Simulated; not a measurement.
# Ba2Nd4Ni2O10, PBE: a self-consistent calculation at fixed positions

Program: an electronic-structure code (development build), plane waves with its own PAW datasets. The cell is a slab in vacuum. It was generated, and needn't be a real material.

## Input

Lengths are in Å, energies in eV and positions fractional. Keys for the starting density, mixing and convergence are left out.

```yaml
crystal:
  lattice:
    - [6.992471, 0.0, 0.0]
    - [-1.10308, -3.780861, 0.0]
    - [0.0, 0.0, 21.814956]
  atoms:
    - { symbol: Ba, position: [0.324387, 0.158587, 0.199166] }
    - { symbol: Ba, position: [0.736647, 0.375419, 0.445971] }
    - { symbol: Nd, position: [0.798173, 0.891944, 0.128105] }
    - { symbol: Nd, position: [0.199919, 0.103052, 0.372344] }
    - { symbol: Nd, position: [0.443836, 0.234256, 0.021758] }
    - { symbol: Nd, position: [0.858034, 0.428034, 0.272304] }
    - { symbol: Ni, position: [0.124563, 0.54828, 0.0735] }
    - { symbol: Ni, position: [0.533832, 0.751849, 0.323302] }
    - { symbol: O, position: [0.661472, 0.83452, 0.225098] }
    - { symbol: O, position: [0.076623, 0.063203, 0.476132] }
    - { symbol: O, position: [0.464341, 0.747064, 0.103434] }
    - { symbol: O, position: [0.86697, 0.931011, 0.349376] }
    - { symbol: O, position: [0.993793, 0.502011, 0.169499] }
    - { symbol: O, position: [0.424214, 0.735375, 0.41841] }
    - { symbol: O, position: [0.787554, 0.407342, 0.04363] }
    - { symbol: O, position: [0.200908, 0.596195, 0.297617] }
    - { symbol: O, position: [0.107319, 0.072317, 0.0748] }
    - { symbol: O, position: [0.529904, 0.271056, 0.32429] }
kpoints:
  mp_grid: { grid: [3, 5, 1], shift: [0.5, 0.0, 0.0] }
magnetization:
  spin_polarized: false
scf:
  occupations: { method: fermi_dirac }
  lower_state_search: "off"
hamiltonian:
  pseudopotentials: { kind: paw }
  xc: pbe
basis:
  ecutwfc: 420
```

## Result

- Free energy: -58584.8245 eV per cell, -3254.7125 eV per atom (its zero depends on the PAW datasets)
- Energy extrapolated to zero smearing: -58583.6216 eV per cell
- Valence electrons: 172
- k-points at the start of the run: 8
- Spin: not polarised

Electrons near each atom are the smooth valence density's integral over a sphere (radii in Å: Ba 1.40, Nd 1.40, Ni 1.38, O 0.95). The spheres may overlap, only waves up to 11 Å⁻¹ are summed, and the values aren't ionic charges.

| Atom | Electrons |
|---|---|
| Ba 1 | 7.34 |
| Ba 2 | 7.31 |
| Nd 3 | 11.54 |
| Nd 4 | 11.48 |
| Nd 5 | 11.50 |
| Nd 6 | 11.52 |
| Ni 7 | 17.62 |
| Ni 8 | 17.65 |
| O 9 | 5.58 |
| O 10 | 5.40 |
| O 11 | 5.55 |
| O 12 | 5.58 |
| O 13 | 5.58 |
| O 14 | 5.47 |
| O 15 | 5.50 |
| O 16 | 5.58 |
| O 17 | 5.64 |
| O 18 | 5.66 |

Long-wave Fourier components of the smooth valence density, as its integral over the cell times exp(-iG·r), in electrons:

| h k l | d, Å | Re | Im |
|---|---|---|---|
| 0 0 1 | 21.815 | 14.1 | -111 |
| 0 0 2 | 10.908 | -1.22 | 0.33 |
| 0 0 3 | 7.272 | 29.5 | -41.1 |
| 1 0 0 | 6.713 | -1.89 | -2.27 |
| 1 0 1 | 6.416 | 12.1 | -2.15 |
| 1 0 -1 | 6.416 | 4.10 | -8.57 |
| 1 0 2 | 5.717 | 6.25 | -35.6 |
| 1 0 -2 | 5.717 | 8.70 | 6.91 |
| 0 0 4 | 5.454 | -12.1 | -40.0 |
| 1 0 3 | 4.932 | -37.8 | -17.3 |
| 1 0 -3 | 4.932 | -6.31 | 3.15 |
| 0 0 5 | 4.363 | -23.9 | -11.5 |
| 1 0 4 | 4.233 | -10.2 | 9.94 |
| 1 0 -4 | 4.233 | 3.99 | 3.43 |

This state isn't known to be the ground state.
